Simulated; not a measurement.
# F8Ag2Na2, r2SCAN with spin-orbit coupling: a self-consistent calculation at fixed positions

Program: an electronic-structure code (development build), plane waves with its own PAW datasets. The cell is strained, with displaced atoms. It was generated, and needn't be a real material.

## Input

Lengths are in Å, energies in eV and positions fractional. Keys for the starting density, mixing and convergence are left out.

```yaml
crystal:
  lattice:
    - [0.003137, 5.72179, 0.025091]
    - [5.664034, 0.003137, -0.089853]
    - [2.919222, 2.83855, -5.549548]
  atoms:
    - { symbol: F, position: [0.813901, 0.331065, 0.748877] }
    - { symbol: F, position: [0.314044, 0.437501, 0.738181] }
    - { symbol: F, position: [0.504778, 0.949458, 0.740175] }
    - { symbol: F, position: [0.944496, 0.799665, 0.768328] }
    - { symbol: F, position: [0.678168, 0.546662, 0.262017] }
    - { symbol: F, position: [0.17578, 0.702838, 0.246438] }
    - { symbol: F, position: [0.998796, 0.197636, 0.297023] }
    - { symbol: F, position: [0.540583, 0.997544, 0.285141] }
    - { symbol: Ag, position: [0.525224, 0.02467, 0.990823] }
    - { symbol: Ag, position: [0.992184, 0.4919, 0.994798] }
    - { symbol: Na, position: [0.255995, 0.271532, 0.520399] }
    - { symbol: Na, position: [0.78853, 0.786292, 0.482916] }
kpoints:
  mp_grid: { grid: [4, 4, 3], shift: [0.0, 0.5, 0.0] }
magnetization:
  noncollinear: true
  spin_orbit: true
scf:
  occupations: { method: fermi_dirac }
hamiltonian:
  pseudopotentials: { kind: paw_fr }
  xc: r2scan
basis:
  ecutwfc: 500
```

## Result

- Free energy: -24645.1783 eV per cell, -2053.7649 eV per atom (its zero depends on the PAW datasets)
- Energy extrapolated to zero smearing: -24645.1770 eV per cell
- Valence electrons: 112
- k-points at the start of the run: 24
- Spin: spinor wavefunctions, with every site's spin moment under 0.01 μB

Electrons near each atom are the smooth valence density's integral over a sphere (radii in Å: F 0.96, Ag 1.40, Na 1.40). The spheres may overlap, only waves up to 11 Å⁻¹ are summed, and the values aren't ionic charges.

| Atom | Electrons |
|---|---|
| F 1 | 6.68 |
| F 2 | 6.64 |
| F 3 | 6.65 |
| F 4 | 6.70 |
| F 5 | 6.61 |
| F 6 | 6.62 |
| F 7 | 6.66 |
| F 8 | 6.65 |
| Ag 9 | 18.09 |
| Ag 10 | 18.09 |
| Na 11 | 8.25 |
| Na 12 | 8.33 |

Long-wave Fourier components of the smooth valence density, as the integral over the cell of the density times exp(-iG·r), in electrons:

| h k l | d, Å | Re | Im |
|---|---|---|---|
| 0 0 1 | 5.515 | 12.9 | 1.93 |
| 0 1 1 | 5.103 | 2.09 | -1.77 |
| 1 0 0 | 5.097 | 1.63 | 7.21 |
| 1 0 1 | 5.061 | 0.58 | 1.90 |
| 0 1 0 | 4.974 | -0.01 | -1.26 |
| 1 1 1 | 4.027 | -25.3 | -4.57 |
| 1 -1 0 | 4.022 | -24.2 | 3.52 |
| 1 -1 -1 | 3.295 | -39.8 | -3.94 |
| 1 1 2 | 3.278 | -35.5 | 4.06 |
| 1 1 0 | 3.228 | -38.9 | 6.60 |
| 1 -1 1 | 3.206 | -38.1 | -2.13 |
| 0 1 2 | 3.129 | 0.37 | -0.79 |
| 1 0 -1 | 3.106 | -1.14 | 3.61 |
| 1 0 2 | 3.081 | -3.98 | 1.45 |

This state isn't known to be the ground state.
